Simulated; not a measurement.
# CrGeO6Sr2, PBE: a self-consistent calculation at fixed positions

Program: an electronic-structure code (development build), plane waves with its own PAW datasets. The cell is a known structure type with other elements put in, at an estimated volume. It was generated, and needn't be a real material.

## Input

Lengths are in Å, energies in eV and positions fractional. Keys for the starting density, mixing and convergence are left out.

```yaml
crystal:
  lattice:
    - [0.0, 3.93958531, 3.93958531]
    - [3.93958531, 0.0, 3.93958531]
    - [3.93958531, 3.93958531, 0.0]
  atoms:
    - { symbol: Cr, position: [0.5, 0.5, 0.5], spin: 3.0 }
    - { symbol: Ge, position: [0.0, 0.0, 0.0] }
    - { symbol: O, position: [0.725, 0.275, 0.275] }
    - { symbol: O, position: [0.275, 0.725, 0.275] }
    - { symbol: O, position: [0.275, 0.725, 0.725] }
    - { symbol: O, position: [0.725, 0.275, 0.725] }
    - { symbol: O, position: [0.275, 0.275, 0.725] }
    - { symbol: O, position: [0.725, 0.725, 0.275] }
    - { symbol: Sr, position: [0.25, 0.25, 0.25] }
    - { symbol: Sr, position: [0.75, 0.75, 0.75] }
kpoints:
  mp_grid: { grid: [4, 4, 4], shift: [0.0, 0.0, 0.0] }
magnetization:
  spin_polarized: true
scf:
  occupations: { method: gaussian, width: 0.0171 }
hamiltonian:
  pseudopotentials: { kind: paw }
  xc: pbe
basis:
  ecutwfc: 420
```

## Result

- Free energy: -18170.4746 eV per cell, -1817.0475 eV per atom (its zero depends on the PAW datasets)
- Energy extrapolated to zero smearing: -18170.4743 eV per cell
- Valence electrons: 84
- k-points at the start of the run: 8
- Spin: collinear
- Total spin moment of the cell: about 0.8 μB

Electrons near each atom are the smooth valence density's integral over a sphere (radii in Å: Cr 1.40, Ge 1.40, O 0.95, Sr 1.40). The spheres may overlap, only waves up to 11 Å⁻¹ are summed, and the values aren't ionic charges. The spin moments are the program's own, from other spheres that don't overlap.

| Atom | Electrons | Spin moment, μB |
|---|---|---|
| Cr 1 | 16.45 | 0.60 |
| Ge 2 | 12.87 | 0.00 |
| O 3 | 5.72 | -0.01 |
| O 4 | 5.72 | -0.01 |
| O 5 | 5.72 | -0.01 |
| O 6 | 5.72 | -0.01 |
| O 7 | 5.72 | -0.01 |
| O 8 | 5.72 | -0.01 |
| Sr 9 | 8.02 | 0.01 |
| Sr 10 | 8.02 | 0.01 |

Long-wave Fourier components of the smooth valence density, as its integral over the cell times exp(-iG·r), in electrons:

| h k l | d, Å | Re | Im |
|---|---|---|---|
| 0 0 1 | 4.549 | -4.87 | 0.00 |
| 0 1 0 | 4.549 | -4.87 | 0.00 |
| 1 0 0 | 4.549 | -4.87 | 0.00 |
| 1 1 1 | 4.549 | -4.87 | 0.00 |
| 0 1 1 | 3.940 | 20.1 | 0.00 |
| 1 0 1 | 3.940 | 20.1 | 0.00 |
| 1 1 0 | 3.940 | 20.1 | 0.00 |
| 0 1 -1 | 2.786 | 18.5 | 0.00 |
| 1 0 -1 | 2.786 | 18.5 | 0.00 |
| 1 1 2 | 2.786 | 18.5 | 0.00 |
| 1 2 1 | 2.786 | 18.5 | 0.00 |
| 1 -1 0 | 2.786 | 18.5 | 0.00 |
| 2 1 1 | 2.786 | 18.5 | 0.00 |
| 0 1 2 | 2.376 | 1.68 | 0.00 |

This state isn't known to be the ground state.
